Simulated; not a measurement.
# BeSe, PBEsol: a self-consistent calculation at fixed positions

Program: an electronic-structure code (development build), plane waves with its own PAW datasets. The cell is strained, with displaced atoms. It was generated, and needn't be a real material.

## Input

Lengths are in Å, energies in eV and positions fractional. Keys for the starting density, mixing and convergence are left out.

```yaml
crystal:
  lattice:
    - [0.082666, 2.572404, 2.504899]
    - [2.519339, 0.066113, 2.521451]
    - [2.5385, 2.608118, 0.046953]
  atoms:
    - { symbol: Be, position: [0.984252, 0.002525, 0.977373] }
    - { symbol: Se, position: [0.237081, 0.236609, 0.276955] }
kpoints:
  mp_grid: { grid: [6, 6, 6], shift: [0.5, 0.0, 0.0] }
magnetization:
  spin_polarized: false
scf:
  occupations: { method: fermi_dirac }
  lower_state_search: "off"
hamiltonian:
  pseudopotentials: { kind: paw }
  xc: pbesol
basis:
  ecutwfc: 420
```

## Result

- Free energy: -5515.9609 eV per cell, -2757.9805 eV per atom (its zero depends on the PAW datasets)
- Energy extrapolated to zero smearing: -5515.9609 eV per cell
- Valence electrons: 18
- k-points at the start of the run: 108
- Spin: not polarised

Electrons near each atom are the smooth valence density's integral over a sphere (radii in Å: Be 1.31, Se 1.40). The spheres may overlap, only waves up to 11 Å⁻¹ are summed, and the values aren't ionic charges.

| Atom | Electrons |
|---|---|
| Be 1 | 2.43 |
| Se 2 | 15.36 |

Long-wave Fourier components of the smooth valence density, as its integral over the cell times exp(-iG·r), in electrons:

| h k l | d, Å | Re | Im |
|---|---|---|---|
| 1 1 1 | 2.974 | 0.59 | 11.0 |
| 0 0 1 | 2.901 | -1.29 | -10.5 |
| 0 1 0 | 2.873 | 1.40 | -10.6 |
| 1 0 0 | 2.847 | 1.35 | -10.5 |
| 1 0 1 | 2.555 | -9.38 | 0.96 |
| 1 1 0 | 2.489 | -9.10 | -1.53 |
| 0 1 1 | 2.486 | -9.18 | 0.86 |
| 1 1 2 | 1.819 | 6.91 | -1.19 |
| 2 1 1 | 1.793 | 6.91 | 0.56 |
| 1 2 1 | 1.781 | 6.88 | 0.57 |
| 0 1 -1 | 1.773 | 6.57 | 1.71 |
| 1 -1 0 | 1.747 | 6.70 | -0.01 |
| 1 0 -1 | 1.737 | 6.40 | 1.65 |
| 2 1 2 | 1.560 | -0.66 | -5.82 |

This state isn't known to be the ground state.
